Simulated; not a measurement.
# CoHgRb2Se4, r2SCAN +U: a self-consistent calculation at fixed positions

Program: an electronic-structure code (development build), plane waves with its own PAW datasets. The cell is a known structure type with other elements put in, at an estimated volume. It was generated, and needn't be a real material.

## Input

Lengths are in Å, energies in eV and positions fractional. Keys for the starting density, mixing and convergence are left out.

```yaml
crystal:
  lattice:
    - [-4.062476, 4.062476, 3.499336]
    - [4.062476, -4.062476, 3.499336]
    - [4.062476, 4.062476, -3.499336]
  atoms:
    - { symbol: Co, position: [0.5, 0.5, 0.0] }
    - { symbol: Hg, position: [0.0, 0.0, 0.0] }
    - { symbol: Rb, position: [0.5, 0.0, 0.5] }
    - { symbol: Rb, position: [0.0, 0.5, 0.5] }
    - { symbol: Se, position: [0.5641, 0.5641, 0.6556] }
    - { symbol: Se, position: [0.4359, 0.0915, 0.0] }
    - { symbol: Se, position: [0.9085, 0.9085, 0.3444] }
    - { symbol: Se, position: [0.0915, 0.4359, 0.0] }
kpoints:
  mp_grid: { grid: [4, 4, 3], shift: [0.5, 0.5, 0.0] }
magnetization:
  spin_polarized: false
scf:
  occupations: { method: fermi_dirac, width: 0.0192 }
  lower_state_search: "off"
hamiltonian:
  pseudopotentials: { kind: paw }
  xc: r2scan
  hubbard:
    projectors: all-electron-ortho-atomic
    sites: [{ species: Hg, l: d, u_eff: 8.15 }]
basis:
  ecutwfc: 500
```

## Result

- Free energy: -47430.6973 eV per cell, -5928.8372 eV per atom (its zero depends on the PAW datasets)
- Energy extrapolated to zero smearing: -47430.6919 eV per cell
- Valence electrons: 119
- k-points at the start of the run: 16
- Spin: not polarised

Electrons near each atom are the smooth valence density's integral over a sphere (radii in Å: Co 1.39, Hg 1.40, Rb 1.40, Se 1.40). The spheres may overlap, only waves up to 11 Å⁻¹ are summed, and the values aren't ionic charges.

| Atom | Electrons |
|---|---|
| Co 1 | 16.09 |
| Hg 2 | 18.59 |
| Rb 3 | 7.49 |
| Rb 4 | 7.49 |
| Se 5 | 14.90 |
| Se 6 | 14.90 |
| Se 7 | 14.90 |
| Se 8 | 14.90 |

Eigenvalues of the Hubbard occupation matrices (for one spin):

- Hg 2 5d: 0.99 0.99 1.00 1.00 1.00

Long-wave Fourier components of the smooth valence density, as its integral over the cell times exp(-iG·r), in electrons:

| h k l | d, Å | Re | Im |
|---|---|---|---|
| 0 0 1 | 5.745 | 31.3 | 0.00 |
| 1 -1 0 | 5.745 | 31.3 | 0.00 |
| 0 1 0 | 5.303 | -0.48 | 0.00 |
| 0 1 -1 | 5.303 | -0.48 | 0.00 |
| 1 0 0 | 5.303 | -0.48 | 0.00 |
| 1 0 -1 | 5.303 | -0.48 | 0.00 |
| 1 -1 1 | 4.062 | 12.0 | 0.00 |
| 1 -1 -1 | 4.062 | 12.0 | 0.00 |
| 1 1 -1 | 3.499 | -9.73 | 0.00 |
| 0 1 1 | 3.225 | 1.36 | -33.2 |
| 0 1 -2 | 3.225 | 1.36 | -33.2 |
| 1 0 1 | 3.225 | 1.36 | -33.2 |
| 1 0 -2 | 3.225 | 1.36 | -33.2 |
| 1 -2 0 | 3.225 | 1.36 | -33.2 |

This state isn't known to be the ground state.
